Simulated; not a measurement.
# Te2, a composed functional: a self-consistent calculation at fixed positions

Program: an electronic-structure code (development build), plane waves with its own PAW datasets. The system is an isolated atom, molecule or cluster in a periodic box.

## Input

Lengths are in Å, energies in eV and positions fractional. Keys for the starting density, mixing and convergence are left out.

```yaml
crystal:
  lattice:
    - [11.308536, 0.0, 0.0]
    - [0.0, 11.308536, 0.0]
    - [0.0, 0.0, 11.308536]
  atoms:
    - { symbol: Te, position: [0.5, 0.5, 0.381213951], spin: 1.0 }
    - { symbol: Te, position: [0.5, 0.5, 0.618786049], spin: 1.0 }
kpoints:
  mp_grid: { grid: [1, 1, 1], shift: [0, 0, 0] }
magnetization:
  spin_polarized: true
scf:
  occupations: { method: fermi_dirac, width: 0.0104 }
hamiltonian:
  pseudopotentials: { kind: paw }
  xc:
    exchange: hjs_pbesol
    correlation: pbesol
    exx: { coeff: 0.28, omega: 0.276 }
basis:
  ecutwfc: 420
```

## Result

- Free energy: -13858.2057 eV per cell, -6929.1029 eV per atom (its zero depends on the PAW datasets)
- Valence electrons: 32
- k-points at the start of the run: 1
- Spin: collinear
- Total spin moment of the cell: about 2.0 μB

Electrons near each atom are the smooth valence density's integral over a sphere (radii in Å: Te 1.40). The spheres may overlap, only waves up to 11 Å⁻¹ are summed, and the values aren't ionic charges. The spin moments are the program's own, from other spheres that don't overlap.

| Atom | Electrons | Spin moment, μB |
|---|---|---|
| Te 1 | 13.94 | 0.46 |
| Te 2 | 13.94 | 0.46 |

Long-wave Fourier components of the smooth valence density, as its integral over the cell times exp(-iG·r), in electrons:

| h k l | d, Å | Re | Im |
|---|---|---|---|
| 0 0 1 | 11.309 | -22.5 | 0.00 |
| 0 1 0 | 11.309 | -30.5 | 0.00 |
| 1 0 0 | 11.309 | -30.5 | 0.00 |
| 0 1 1 | 7.996 | 21.5 | 0.00 |
| 0 1 -1 | 7.996 | 21.5 | 0.00 |
| 1 0 1 | 7.996 | 21.5 | 0.00 |
| 1 0 -1 | 7.996 | 21.5 | 0.00 |
| 1 1 0 | 7.996 | 29.1 | 0.00 |
| 1 -1 0 | 7.996 | 29.1 | 0.00 |
| 1 1 1 | 6.529 | -20.6 | 0.00 |
| 1 1 -1 | 6.529 | -20.6 | 0.00 |
| 1 -1 1 | 6.529 | -20.6 | 0.00 |
| 1 -1 -1 | 6.529 | -20.6 | 0.00 |
| 0 0 2 | 5.654 | 2.24 | 0.00 |

This state isn't known to be the ground state.
